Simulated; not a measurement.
# In2Nb2F8, PBEsol with spin-orbit coupling: a self-consistent calculation at fixed positions

Program: an electronic-structure code (development build), plane waves with its own PAW datasets. The cell is a known structure type with other elements put in, then strained and with its atoms displaced. It was generated, and needn't be a real material.

## Input

Lengths are in Å, energies in eV and positions fractional. Keys for the starting density, mixing and convergence are left out.

```yaml
crystal:
  lattice:
    - [5.483919, -0.04216, -0.080569]
    - [-0.047299, 6.029522, 0.05008]
    - [-0.177384, 0.042736, 5.102012]
  atoms:
    - { symbol: In, position: [0.244515, 0.302762, 0.508951] }
    - { symbol: In, position: [0.767233, 0.669415, 0.523351] }
    - { symbol: Nb, position: [0.25036, 0.823525, 0.036159] }
    - { symbol: Nb, position: [0.739111, 0.181994, 0.983004] }
    - { symbol: F, position: [0.901704, 0.405453, 0.250146] }
    - { symbol: F, position: [0.583198, 0.394838, 0.74041] }
    - { symbol: F, position: [0.128381, 0.637916, 0.733112] }
    - { symbol: F, position: [0.422072, 0.628258, 0.279305] }
    - { symbol: F, position: [0.437716, 0.087875, 0.226879] }
    - { symbol: F, position: [0.034526, 0.06431, 0.758976] }
    - { symbol: F, position: [0.562095, 0.902491, 0.778835] }
    - { symbol: F, position: [0.923237, 0.866442, 0.223293] }
kpoints:
  mp_grid: { grid: [4, 3, 4], shift: [0.0, 0.0, 0.5] }
magnetization:
  noncollinear: true
  spin_orbit: true
scf:
  occupations: { method: fermi_dirac }
hamiltonian:
  pseudopotentials: { kind: paw_fr }
  xc: pbesol
basis:
  ecutwfc: 420
```

## Result

- Free energy: -26449.8888 eV per cell, -2204.1574 eV per atom (its zero depends on the PAW datasets)
- Energy extrapolated to zero smearing: -26449.6255 eV per cell
- Valence electrons: 108
- k-points at the start of the run: 24
- Spin: spinor wavefunctions, with every site's spin moment under 0.01 μB

Electrons near each atom are the smooth valence density's integral over a sphere (radii in Å: In 1.40, Nb 1.40, F 0.96). The spheres may overlap, only waves up to 11 Å⁻¹ are summed, and the values aren't ionic charges.

| Atom | Electrons |
|---|---|
| In 1 | 11.51 |
| In 2 | 11.61 |
| Nb 3 | 11.60 |
| Nb 4 | 11.45 |
| F 5 | 6.71 |
| F 6 | 6.77 |
| F 7 | 6.73 |
| F 8 | 6.76 |
| F 9 | 6.73 |
| F 10 | 6.71 |
| F 11 | 6.70 |
| F 12 | 6.73 |

Long-wave Fourier components of the smooth valence density, as its integral over the cell times exp(-iG·r), in electrons:

| h k l | d, Å | Re | Im |
|---|---|---|---|
| 0 1 0 | 6.028 | 2.24 | 3.72 |
| 1 0 0 | 5.477 | -0.61 | 0.78 |
| 0 0 1 | 5.098 | 0.12 | 1.09 |
| 1 -1 0 | 4.084 | -3.00 | -3.89 |
| 1 1 0 | 4.024 | 2.62 | 0.60 |
| 0 1 1 | 3.924 | 20.7 | 0.70 |
| 0 1 -1 | 3.862 | 16.4 | -0.38 |
| 1 0 -1 | 3.827 | 0.43 | 1.61 |
| 1 0 1 | 3.643 | -3.49 | 1.46 |
| 1 -1 -1 | 3.264 | -25.1 | -3.03 |
| 1 1 -1 | 3.199 | 28.2 | -2.53 |
| 1 1 1 | 3.121 | 20.9 | 5.05 |
| 1 -1 1 | 3.116 | -27.8 | 3.66 |
| 0 2 0 | 3.014 | -8.82 | -0.30 |

A later search on this cell and these settings reached a state 81 meV per atom lower, so the state above isn't the ground state.
